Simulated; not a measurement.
# B6Si, r2SCAN: a self-consistent calculation at fixed positions

Program: an electronic-structure code (development build), plane waves with its own PAW datasets. The cell matches entry 1511645 of the Crystallography Open Database, at 1.032 times its volume per atom.

## Input

Lengths are in Å, energies in eV and positions fractional. Keys for the starting density, mixing and convergence are left out.

```yaml
crystal:
  lattice:
    - [4.17350754, 0.0, 0.0]
    - [0.0, 4.17350754, 0.0]
    - [0.0, 0.0, 4.17350754]
  atoms:
    - { symbol: B, position: [0.21, 0.5, 0.5] }
    - { symbol: B, position: [0.5, 0.21, 0.5] }
    - { symbol: B, position: [0.79, 0.5, 0.5] }
    - { symbol: B, position: [0.5, 0.79, 0.5] }
    - { symbol: B, position: [0.5, 0.5, 0.21] }
    - { symbol: B, position: [0.5, 0.5, 0.79] }
    - { symbol: Si, position: [0.0, 0.0, 0.0] }
kpoints:
  mp_grid: { grid: [4, 4, 4], shift: [0.5, 0.5, 0.5] }
magnetization:
  spin_polarized: false
scf:
  occupations: { method: fermi_dirac }
  lower_state_search: "off"
hamiltonian:
  pseudopotentials: { kind: paw }
  xc: r2scan
basis:
  ecutwfc: 500
```

## Result

- Free energy: -1574.5857 eV per cell, -224.9408 eV per atom (its zero depends on the PAW datasets)
- Energy extrapolated to zero smearing: -1574.5856 eV per cell
- Valence electrons: 22
- k-points at the start of the run: 4
- Spin: not polarised

Electrons near each atom are the smooth valence density's integral over a sphere (radii in Å: B 1.15, Si 1.40). The spheres may overlap, only waves up to 11 Å⁻¹ are summed, and the values aren't ionic charges.

| Atom | Electrons |
|---|---|
| B 1 | 3.59 |
| B 2 | 3.59 |
| B 3 | 3.59 |
| B 4 | 3.59 |
| B 5 | 3.59 |
| B 6 | 3.59 |
| Si 7 | 2.39 |

Long-wave Fourier components of the smooth valence density, as its integral over the cell times exp(-iG·r), in electrons:

| h k l | d, Å | Re | Im |
|---|---|---|---|
| 0 0 1 | 4.173 | -5.39 | 0.00 |
| 0 1 0 | 4.173 | -5.39 | 0.00 |
| 1 0 0 | 4.173 | -5.39 | 0.00 |
| 0 1 1 | 2.951 | 2.21 | 0.00 |
| 0 1 -1 | 2.951 | 2.21 | 0.00 |
| 1 0 1 | 2.951 | 2.21 | 0.00 |
| 1 0 -1 | 2.951 | 2.21 | 0.00 |
| 1 1 0 | 2.951 | 2.21 | 0.00 |
| 1 -1 0 | 2.951 | 2.21 | 0.00 |
| 1 1 1 | 2.410 | 1.76 | 0.00 |
| 1 1 -1 | 2.410 | 1.76 | 0.00 |
| 1 -1 1 | 2.410 | 1.76 | 0.00 |
| 1 -1 -1 | 2.410 | 1.76 | 0.00 |
| 0 0 2 | 2.087 | 1.53 | 0.00 |

This state isn't known to be the ground state.
